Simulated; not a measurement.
# O12Ba4WMoMn2, PBE: a self-consistent calculation at fixed positions

Program: an electronic-structure code (development build), plane waves with its own PAW datasets. The cell is a crystal's, with a point defect. It was generated, and needn't be a real material.

## Input

Lengths are in Å, energies in eV and positions fractional. Keys for the starting density, mixing and convergence are left out.

```yaml
crystal:
  lattice:
    - [-8.297859, 4.05391, 4.078254]
    - [4.166632, 0.064449, 4.049209]
    - [4.199998, 4.124965, 0.031083]
  atoms:
    - { symbol: O, position: [0.363597, 0.66312, 0.594488] }
    - { symbol: O, position: [0.861894, 0.116063, 0.131434] }
    - { symbol: O, position: [0.125092, 0.915135, 0.391744] }
    - { symbol: O, position: [0.611089, 0.365669, 0.867878] }
    - { symbol: O, position: [0.128593, 0.864354, 0.875828] }
    - { symbol: O, position: [0.620174, 0.373647, 0.352427] }
    - { symbol: O, position: [0.3692, 0.628001, 0.098119] }
    - { symbol: O, position: [0.880799, 0.13444, 0.623922] }
    - { symbol: O, position: [0.133226, 0.403975, 0.858346] }
    - { symbol: O, position: [0.616542, 0.908732, 0.334596] }
    - { symbol: O, position: [0.384146, 0.142114, 0.628295] }
    - { symbol: O, position: [0.885506, 0.614454, 0.14827] }
    - { symbol: Ba, position: [0.12226, 0.407371, 0.355875] }
    - { symbol: Ba, position: [0.620084, 0.883036, 0.874832] }
    - { symbol: Ba, position: [0.352881, 0.092847, 0.129297] }
    - { symbol: Ba, position: [0.871954, 0.598295, 0.641866] }
    - { symbol: W, position: [0.238287, 0.73513, 0.788357] }
    - { symbol: Mo, position: [0.743545, 0.25043, 0.266989] }
    - { symbol: Mn, position: [0.988535, 0.027954, 0.999361] }
    - { symbol: Mn, position: [0.482444, 0.517727, 0.478369] }
kpoints:
  mp_grid: { grid: [2, 4, 4], shift: [0.5, 0.0, 0.5] }
magnetization:
  spin_polarized: false
scf:
  occupations: { method: fermi_dirac }
  lower_state_search: "off"
hamiltonian:
  pseudopotentials: { kind: paw }
  xc: pbe
total_charge: 2
basis:
  ecutwfc: 420
```

## Result

- Free energy: -53782.2245 eV per cell, -2689.1112 eV per atom (its zero depends on the PAW datasets)
- Energy extrapolated to zero smearing: -53781.9586 eV per cell
- Valence electrons: 168
- k-points at the start of the run: 16
- Spin: not polarised

Electrons near each atom are the smooth valence density's integral over a sphere (radii in Å: O 0.95, Ba 1.40, W 1.40, Mo 1.40, Mn 1.40). The spheres may overlap, only waves up to 11 Å⁻¹ are summed, and the values aren't ionic charges.

| Atom | Electrons |
|---|---|
| O 1 | 5.59 |
| O 2 | 5.59 |
| O 3 | 5.60 |
| O 4 | 5.53 |
| O 5 | 5.74 |
| O 6 | 5.62 |
| O 7 | 5.76 |
| O 8 | 5.61 |
| O 9 | 5.78 |
| O 10 | 5.63 |
| O 11 | 5.58 |
| O 12 | 5.59 |
| Ba 13 | 7.37 |
| Ba 14 | 7.35 |
| Ba 15 | 7.38 |
| Ba 16 | 7.35 |
| W 17 | 13.44 |
| Mo 18 | 12.95 |
| Mn 19 | 14.47 |
| Mn 20 | 14.52 |

Long-wave Fourier components of the smooth valence density, as its integral over the cell times exp(-iG·r), in electrons:

| h k l | d, Å | Re | Im |
|---|---|---|---|
| 1 0 0 | 9.467 | 0.43 | -2.51 |
| 1 -1 -1 | 5.032 | -1.95 | 3.07 |
| 0 0 1 | 4.938 | 2.30 | -3.43 |
| 0 1 0 | 4.873 | -0.19 | -1.14 |
| 0 1 1 | 4.785 | 4.40 | 0.95 |
| 1 0 -1 | 4.736 | 2.64 | -3.58 |
| 2 0 0 | 4.733 | 3.47 | 1.95 |
| 1 -1 0 | 4.686 | -3.02 | 5.06 |
| 2 -1 -1 | 4.166 | 40.4 | 9.98 |
| 1 0 1 | 4.090 | 40.8 | 2.17 |
| 1 1 0 | 4.048 | 42.0 | 1.21 |
| 1 1 1 | 3.775 | -1.43 | -0.39 |
| 2 0 -1 | 3.767 | -2.67 | -2.63 |
| 2 -1 0 | 3.746 | 0.41 | -0.22 |

This state isn't known to be the ground state.
